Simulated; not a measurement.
# CsSbF6, LDA: a self-consistent calculation at fixed positions

Program: an electronic-structure code (development build), plane waves with its own PAW datasets. The cell matches entry 1529843 of the Crystallography Open Database, at 1.027 times its volume per atom.

## Input

Lengths are in Å, energies in eV and positions fractional. Keys for the starting density, mixing and convergence are left out.

```yaml
crystal:
  lattice:
    - [3.98687219, 2.30182348, 2.7779682]
    - [-3.98687219, 2.30182348, 2.7779682]
    - [0.0, -4.60364696, 2.7779682]
  atoms:
    - { symbol: Cs, position: [0.5, 0.5, 0.5] }
    - { symbol: Sb, position: [0.0, 0.0, 0.0] }
    - { symbol: F, position: [0.1993, 0.2839, 0.9179] }
    - { symbol: F, position: [0.9179, 0.1993, 0.2839] }
    - { symbol: F, position: [0.2839, 0.9179, 0.1993] }
    - { symbol: F, position: [0.8007, 0.7161, 0.0821] }
    - { symbol: F, position: [0.0821, 0.8007, 0.7161] }
    - { symbol: F, position: [0.7161, 0.0821, 0.8007] }
kpoints:
  mp_grid: { grid: [4, 4, 4], shift: [0.0, 0.0, 0.0] }
magnetization:
  spin_polarized: false
scf:
  occupations: { method: fermi_dirac }
  lower_state_search: "off"
hamiltonian:
  pseudopotentials: { kind: paw }
  xc: lda
basis:
  ecutwfc: 420
```

## Result

- Free energy: -16606.7223 eV per cell, -2075.8403 eV per atom (its zero depends on the PAW datasets)
- Energy extrapolated to zero smearing: -16606.7223 eV per cell
- Valence electrons: 66
- k-points at the start of the run: 14
- Spin: not polarised

Electrons near each atom are the smooth valence density's integral over a sphere (radii in Å: Cs 1.40, Sb 1.40, F 0.96). The spheres may overlap, only waves up to 11 Å⁻¹ are summed, and the values aren't ionic charges.

| Atom | Electrons |
|---|---|
| Cs 1 | 6.66 |
| Sb 2 | 14.46 |
| F 3 | 6.71 |
| F 4 | 6.71 |
| F 5 | 6.71 |
| F 6 | 6.71 |
| F 7 | 6.71 |
| F 8 | 6.71 |

Long-wave Fourier components of the smooth valence density, as the integral over the cell of the density times exp(-iG·r), in electrons:

| h k l | d, Å | Re | Im |
|---|---|---|---|
| 0 0 1 | 5.317 | 18.5 | 0.00 |
| 1 0 0 | 5.317 | 18.5 | 0.00 |
| 0 1 0 | 5.317 | 18.5 | 0.00 |
| 1 0 -1 | 3.987 | 15.0 | 0.00 |
| 0 1 -1 | 3.987 | 15.0 | 0.00 |
| 1 -1 0 | 3.987 | 15.0 | 0.00 |
| 0 1 1 | 3.568 | 14.3 | 0.00 |
| 1 0 1 | 3.568 | 14.3 | 0.00 |
| 1 1 0 | 3.568 | 14.3 | 0.00 |
| 1 1 -1 | 3.190 | 12.2 | 0.00 |
| 1 -1 1 | 3.190 | 12.2 | 0.00 |
| 1 -1 -1 | 3.190 | 12.2 | 0.00 |
| 1 1 1 | 2.778 | -19.8 | 0.00 |
| 0 0 2 | 2.659 | -2.07 | 0.00 |

This state isn't known to be the ground state.
